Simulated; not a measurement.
# CuFMnP2O8, a composed functional: a self-consistent calculation at fixed positions

Program: an electronic-structure code (development build), plane waves with its own PAW datasets. The cell is a crystal's, with a point defect. It was generated, and needn't be a real material.

## Input

Lengths are in Å, energies in eV and positions fractional. Keys for the starting density, mixing and convergence are left out.

```yaml
crystal:
  lattice:
    - [4.995153, 0.031861, -0.147114]
    - [2.031058, 4.963882, -0.040696]
    - [0.228404, 1.935626, 6.209804]
  atoms:
    - { symbol: Cu, position: [0.49003, 0.022097, 0.509397] }
    - { symbol: F, position: [0.200307, 0.755072, 0.202117] }
    - { symbol: Mn, position: [0.777951, 0.278278, 0.826909] }
    - { symbol: P, position: [0.869891, 0.331528, 0.291978] }
    - { symbol: P, position: [0.125045, 0.649104, 0.708796] }
    - { symbol: O, position: [0.145968, 0.345431, 0.330442] }
    - { symbol: O, position: [0.818916, 0.637633, 0.669356] }
    - { symbol: O, position: [0.741196, 0.221457, 0.514024] }
    - { symbol: O, position: [0.272586, 0.772873, 0.494964] }
    - { symbol: O, position: [0.875041, 0.133426, 0.118646] }
    - { symbol: O, position: [0.11652, 0.874057, 0.843144] }
    - { symbol: O, position: [0.717689, 0.607872, 0.184395] }
    - { symbol: O, position: [0.354872, 0.384133, 0.817102] }
kpoints:
  mp_grid: { grid: [4, 4, 3], shift: [0.5, 0.5, 0.5] }
magnetization:
  spin_polarized: false
scf:
  occupations: { method: fermi_dirac }
  lower_state_search: "off"
hamiltonian:
  pseudopotentials: { kind: paw }
  xc: { exchange: { rpw86: 0.86, slater: 0.14 }, correlation: pbesol }
total_charge: -2
basis:
  ecutwfc: 420
```

## Result

- Free energy: -17436.1271 eV per cell, -1341.2405 eV per atom (its zero depends on the PAW datasets)
- Energy extrapolated to zero smearing: -17435.9382 eV per cell
- Valence electrons: 101
- k-points at the start of the run: 24
- Spin: not polarised

Electrons near each atom are the smooth valence density's integral over a sphere (radii in Å: Cu 1.40, F 0.96, Mn 1.40, P 1.39, O 0.95). The spheres may overlap, only waves up to 11 Å⁻¹ are summed, and the values aren't ionic charges.

| Atom | Electrons |
|---|---|
| Cu 1 | 18.86 |
| F 2 | 6.59 |
| Mn 3 | 14.98 |
| P 4 | 10.32 |
| P 5 | 9.18 |
| O 6 | 6.02 |
| O 7 | 5.89 |
| O 8 | 5.87 |
| O 9 | 5.76 |
| O 10 | 5.74 |
| O 11 | 5.73 |
| O 12 | 6.10 |
| O 13 | 6.06 |

Long-wave Fourier components of the smooth valence density, as its integral over the cell times exp(-iG·r), in electrons:

| h k l | d, Å | Re | Im |
|---|---|---|---|
| 0 0 1 | 6.206 | -16.1 | 7.51 |
| 0 1 0 | 4.721 | 5.60 | -9.02 |
| 1 0 0 | 4.584 | -0.68 | 7.00 |
| 0 1 1 | 4.460 | -7.57 | -2.80 |
| 1 1 0 | 4.239 | 9.81 | -2.62 |
| 1 0 -1 | 3.902 | 25.0 | 8.36 |
| 1 1 1 | 3.808 | 15.0 | 4.69 |
| 1 0 1 | 3.504 | 10.5 | 2.43 |
| 0 1 -1 | 3.308 | -19.4 | -1.26 |
| 1 1 -1 | 3.257 | 28.0 | -6.89 |
| 0 0 2 | 3.103 | -2.23 | 2.87 |
| 0 1 2 | 3.048 | 40.7 | -4.95 |
| 1 -1 -1 | 2.808 | 9.24 | 5.22 |
| 1 -1 0 | 2.781 | -28.9 | -5.80 |

This state isn't known to be the ground state.
